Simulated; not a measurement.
# B6SiPt, PBE: a self-consistent calculation at fixed positions

Program: an electronic-structure code (development build), plane waves with its own PAW datasets. The cell is a crystal's, with a point defect. It was generated, and needn't be a real material.

## Input

Lengths are in Å, energies in eV and positions fractional. Keys for the starting density, mixing and convergence are left out.

```yaml
crystal:
  lattice:
    - [4.565533, -0.005058, -0.00315]
    - [-0.005058, 4.559853, -0.011052]
    - [-0.00315, -0.011052, 4.57872]
  atoms:
    - { symbol: B, position: [0.202216, 0.493881, 0.517878] }
    - { symbol: B, position: [0.484889, 0.192711, 0.48526] }
    - { symbol: B, position: [0.787823, 0.530302, 0.525475] }
    - { symbol: B, position: [0.504191, 0.786538, 0.491986] }
    - { symbol: B, position: [0.523999, 0.499869, 0.183253] }
    - { symbol: B, position: [0.495252, 0.483525, 0.767978] }
    - { symbol: Si, position: [0.990941, 0.993336, 0.015667] }
    - { symbol: Pt, position: [0.960288, 0.003719, 0.483793] }
kpoints:
  mp_grid: { grid: [4, 4, 4], shift: [0.0, 0.0, 0.5] }
magnetization:
  spin_polarized: false
scf:
  occupations: { method: fermi_dirac }
  lower_state_search: "off"
hamiltonian:
  pseudopotentials: { kind: paw }
  xc: pbe
basis:
  ecutwfc: 420
```

## Result

- Free energy: -14088.9943 eV per cell, -1761.1243 eV per atom (its zero depends on the PAW datasets)
- Energy extrapolated to zero smearing: -14088.9715 eV per cell
- Valence electrons: 40
- k-points at the start of the run: 32
- Spin: not polarised

Electrons near each atom are the smooth valence density's integral over a sphere (radii in Å: B 1.15, Si 1.40, Pt 1.40). The spheres may overlap, only waves up to 11 Å⁻¹ are summed, and the values aren't ionic charges.

| Atom | Electrons |
|---|---|
| B 1 | 2.97 |
| B 2 | 2.98 |
| B 3 | 3.14 |
| B 4 | 3.14 |
| B 5 | 2.75 |
| B 6 | 3.19 |
| Si 7 | 3.31 |
| Pt 8 | 17.34 |

Long-wave Fourier components of the smooth valence density, as its integral over the cell times exp(-iG·r), in electrons:

| h k l | d, Å | Re | Im |
|---|---|---|---|
| 0 0 1 | 4.579 | -19.4 | -1.21 |
| 1 0 0 | 4.566 | 8.50 | 3.78 |
| 0 1 0 | 4.560 | 9.06 | -0.06 |
| 0 1 -1 | 3.239 | -9.06 | 1.99 |
| 1 0 -1 | 3.235 | -9.02 | -1.48 |
| 1 0 1 | 3.231 | -8.06 | -3.76 |
| 1 -1 0 | 3.230 | 14.3 | 2.74 |
| 0 1 1 | 3.223 | -8.97 | -2.02 |
| 1 1 0 | 3.223 | 13.4 | 2.62 |
| 1 -1 1 | 2.642 | -6.94 | -3.49 |
| 1 1 -1 | 2.641 | -6.54 | -1.08 |
| 1 -1 -1 | 2.636 | -7.39 | -1.69 |
| 1 1 1 | 2.630 | -6.48 | -3.01 |
| 0 0 2 | 2.289 | 9.29 | 0.96 |

This state isn't known to be the ground state.
